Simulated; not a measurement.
# MgSnLi2, a composed functional: a self-consistent calculation at fixed positions

Program: an electronic-structure code (development build), plane waves with its own PAW datasets. The cell is a known structure type with other elements put in, at an estimated volume. It was generated, and needn't be a real material.

## Input

Lengths are in Å, energies in eV and positions fractional. Keys for the starting density, mixing and convergence are left out.

```yaml
crystal:
  lattice:
    - [0.0, 3.298641, 3.298641]
    - [3.298641, 0.0, 3.298641]
    - [3.298641, 3.298641, 0.0]
  atoms:
    - { symbol: Mg, position: [0.0, 0.0, 0.0] }
    - { symbol: Sn, position: [0.5, 0.5, 0.5] }
    - { symbol: Li, position: [0.25, 0.25, 0.25] }
    - { symbol: Li, position: [0.75, 0.75, 0.75] }
kpoints:
  mp_grid: { grid: [5, 5, 5], shift: [0.0, 0.0, 0.0] }
magnetization:
  spin_polarized: false
scf:
  occupations: { method: fermi_dirac }
  lower_state_search: "off"
hamiltonian:
  pseudopotentials: { kind: paw }
  xc: { exchange: r2scan, correlation: pbe }
basis:
  ecutwfc: 500
```

## Result

- Free energy: -8376.4465 eV per cell, -2094.1116 eV per atom (its zero depends on the PAW datasets)
- Energy extrapolated to zero smearing: -8376.4317 eV per cell
- Valence electrons: 30
- k-points at the start of the run: 10
- Spin: not polarised

Electrons near each atom are the smooth valence density's integral over a sphere (radii in Å: Mg 1.40, Sn 1.40, Li 1.40). The spheres may overlap, only waves up to 11 Å⁻¹ are summed, and the values aren't ionic charges.

| Atom | Electrons |
|---|---|
| Mg 1 | 8.77 |
| Sn 2 | 12.31 |
| Li 3 | 2.79 |
| Li 4 | 2.79 |

Long-wave Fourier components of the smooth valence density, as its integral over the cell times exp(-iG·r), in electrons:

| h k l | d, Å | Re | Im |
|---|---|---|---|
| 0 0 1 | 3.809 | -2.10 | 0.00 |
| 0 1 0 | 3.809 | -2.10 | 0.00 |
| 1 0 0 | 3.809 | -2.10 | 0.00 |
| 1 1 1 | 3.809 | -2.10 | 0.00 |
| 0 1 1 | 3.299 | 12.3 | 0.00 |
| 1 0 1 | 3.299 | 12.3 | 0.00 |
| 1 1 0 | 3.299 | 12.3 | 0.00 |
| 0 1 -1 | 2.333 | 15.7 | 0.00 |
| 1 0 -1 | 2.333 | 15.7 | 0.00 |
| 1 1 2 | 2.333 | 15.7 | 0.00 |
| 1 2 1 | 2.333 | 15.7 | 0.00 |
| 1 -1 0 | 2.333 | 15.7 | 0.00 |
| 2 1 1 | 2.333 | 15.7 | 0.00 |
| 1 1 -1 | 1.989 | 0.65 | 0.00 |

This state isn't known to be the ground state.
